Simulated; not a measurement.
# Sn3O4Se3P, PBE: a self-consistent calculation at fixed positions

Program: an electronic-structure code (development build), plane waves with its own PAW datasets. The cell is a known structure type with other elements put in, then strained and with its atoms displaced. It was generated, and needn't be a real material.

## Input

Lengths are in Å, energies in eV and positions fractional. Keys for the starting density, mixing and convergence are left out.

```yaml
crystal:
  lattice:
    - [6.543093, 3.846894, 1.55444]
    - [-6.608066, 3.820545, 1.858856]
    - [-0.055306, -7.623198, 1.609654]
  atoms:
    - { symbol: Sn, position: [0.632105, 0.618777, 0.266954] }
    - { symbol: Sn, position: [0.28068, 0.642893, 0.632711] }
    - { symbol: Sn, position: [0.633977, 0.276094, 0.633271] }
    - { symbol: O, position: [0.192376, 0.181709, 0.981246] }
    - { symbol: O, position: [0.983223, 0.185716, 0.185025] }
    - { symbol: O, position: [0.177855, 0.971319, 0.178434] }
    - { symbol: Se, position: [0.360333, 0.47771, 0.817102] }
    - { symbol: Se, position: [0.835068, 0.376836, 0.491408] }
    - { symbol: Se, position: [0.487091, 0.81831, 0.36388] }
    - { symbol: O, position: [0.648569, 0.652758, 0.659229] }
    - { symbol: P, position: [0.997759, 0.992529, 0.99355] }
kpoints:
  mp_grid: { grid: [4, 4, 4], shift: [0.0, 0.5, 0.0] }
magnetization:
  spin_polarized: false
scf:
  occupations: { method: fermi_dirac }
  lower_state_search: "off"
hamiltonian:
  pseudopotentials: { kind: paw }
  xc: pbe
basis:
  ecutwfc: 420
```

## Result

- Free energy: -37501.8507 eV per cell, -3409.2592 eV per atom (its zero depends on the PAW datasets)
- Energy extrapolated to zero smearing: -37501.7549 eV per cell
- Valence electrons: 119
- k-points at the start of the run: 32
- Spin: not polarised

Electrons near each atom are the smooth valence density's integral over a sphere (radii in Å: Sn 1.40, O 0.95, Se 1.40, P 1.39). The spheres may overlap, only waves up to 11 Å⁻¹ are summed, and the values aren't ionic charges.

| Atom | Electrons |
|---|---|
| Sn 1 | 12.23 |
| Sn 2 | 12.21 |
| Sn 3 | 12.20 |
| O 4 | 5.69 |
| O 5 | 5.65 |
| O 6 | 5.75 |
| Se 7 | 15.10 |
| Se 8 | 15.13 |
| Se 9 | 15.06 |
| O 10 | 5.63 |
| P 11 | 7.15 |

Long-wave Fourier components of the smooth valence density, as its integral over the cell times exp(-iG·r), in electrons:

| h k l | d, Å | Re | Im |
|---|---|---|---|
| 1 0 -1 | 6.616 | 3.49 | -17.6 |
| 0 1 -1 | 6.590 | 5.05 | 17.1 |
| 1 -1 0 | 6.570 | 4.66 | 17.2 |
| 0 1 0 | 4.678 | -23.9 | 1.68 |
| 0 0 1 | 4.567 | -22.0 | 2.05 |
| 1 0 0 | 4.541 | -21.7 | 0.54 |
| 1 -1 -1 | 3.831 | 32.9 | 1.74 |
| 1 1 -2 | 3.818 | -13.1 | 14.1 |
| 1 1 -1 | 3.808 | 32.2 | -0.53 |
| 2 -1 -1 | 3.807 | -13.6 | -11.9 |
| 1 -2 1 | 3.792 | -13.7 | 12.2 |
| 1 -1 1 | 3.674 | 31.7 | -3.53 |
| 1 -2 0 | 3.348 | 15.2 | -13.8 |
| 0 2 -1 | 3.342 | 14.0 | -17.7 |

This state isn't known to be the ground state.
